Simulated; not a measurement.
# Al2W2O8, PBEsol: a self-consistent calculation at fixed positions

Program: an electronic-structure code (development build), plane waves with its own PAW datasets. The cell is a slab in vacuum. It was generated, and needn't be a real material.

## Input

Lengths are in Å, energies in eV and positions fractional. Keys for the starting density, mixing and convergence are left out.

```yaml
crystal:
  lattice:
    - [5.424792, 0.0, 0.0]
    - [2.248209, 4.79307, 0.0]
    - [0.0, 0.0, 20.70808903]
  atoms:
    - { symbol: Al, position: [0.26332, 0.271495, 0.58953238] }
    - { symbol: Al, position: [0.746224, 0.756483, 0.58047807] }
    - { symbol: W, position: [0.768541, 0.242008, 0.47839056] }
    - { symbol: W, position: [0.226586, 0.790628, 0.47920678] }
    - { symbol: O, position: [0.41545, 0.890573, 0.41046762] }
    - { symbol: O, position: [0.102725, 0.611187, 0.54239564] }
    - { symbol: O, position: [0.605506, 0.113739, 0.53694482] }
    - { symbol: O, position: [0.912232, 0.38704, 0.41055689] }
    - { symbol: O, position: [0.121578, 0.120801, 0.52332031] }
    - { symbol: O, position: [0.884265, 0.875298, 0.42911252] }
    - { symbol: O, position: [0.413172, 0.396622, 0.43373628] }
    - { symbol: O, position: [0.592333, 0.590862, 0.51620899] }
kpoints:
  mp_grid: { grid: [4, 4, 1], shift: [0.5, 0.5, 0.0] }
magnetization:
  spin_polarized: false
scf:
  occupations: { method: fermi_dirac }
  lower_state_search: "off"
hamiltonian:
  pseudopotentials: { kind: paw }
  xc: pbesol
efield:
  axis: 3
  dipole_correction: true
  amplitude: -0.149
basis:
  ecutwfc: 420
```

## Result

- Free energy: -26043.2706 eV per cell, -2170.2726 eV per atom (its zero depends on the PAW datasets)
- Energy extrapolated to zero smearing: -26043.1617 eV per cell
- Valence electrons: 82
- k-points at the start of the run: 8
- Spin: not polarised

Electrons near each atom are the smooth valence density's integral over a sphere (radii in Å: Al 1.40, W 1.40, O 0.95). The spheres may overlap, only waves up to 11 Å⁻¹ are summed, and the values aren't ionic charges.

| Atom | Electrons |
|---|---|
| Al 1 | 2.53 |
| Al 2 | 2.51 |
| W 3 | 13.80 |
| W 4 | 13.46 |
| O 5 | 5.39 |
| O 6 | 5.84 |
| O 7 | 5.89 |
| O 8 | 5.43 |
| O 9 | 5.91 |
| O 10 | 5.55 |
| O 11 | 5.56 |
| O 12 | 5.90 |

Long-wave Fourier components of the smooth valence density, as its integral over the cell times exp(-iG·r), in electrons:

| h k l | d, Å | Re | Im |
|---|---|---|---|
| 0 0 1 | 20.708 | -76.5 | -7.77 |
| 0 0 2 | 10.354 | 61.8 | 13.5 |
| 0 0 3 | 6.903 | -42.4 | -15.6 |
| 0 0 4 | 5.177 | 23.7 | 13.1 |
| 1 0 0 | 4.911 | 1.38 | 0.22 |
| 0 1 0 | 4.793 | 1.91 | -0.75 |
| 1 0 1 | 4.779 | -0.40 | -0.20 |
| 1 0 -1 | 4.779 | -2.23 | -0.16 |
| 0 1 1 | 4.670 | -1.51 | 0.34 |
| 0 1 -1 | 4.670 | -2.23 | 1.20 |
| 1 1 0 | 4.522 | 16.2 | -1.03 |
| 1 0 2 | 4.437 | -0.45 | 0.07 |
| 1 0 -2 | 4.437 | 2.69 | 0.06 |
| 1 1 1 | 4.418 | -19.3 | -2.65 |

This state isn't known to be the ground state.
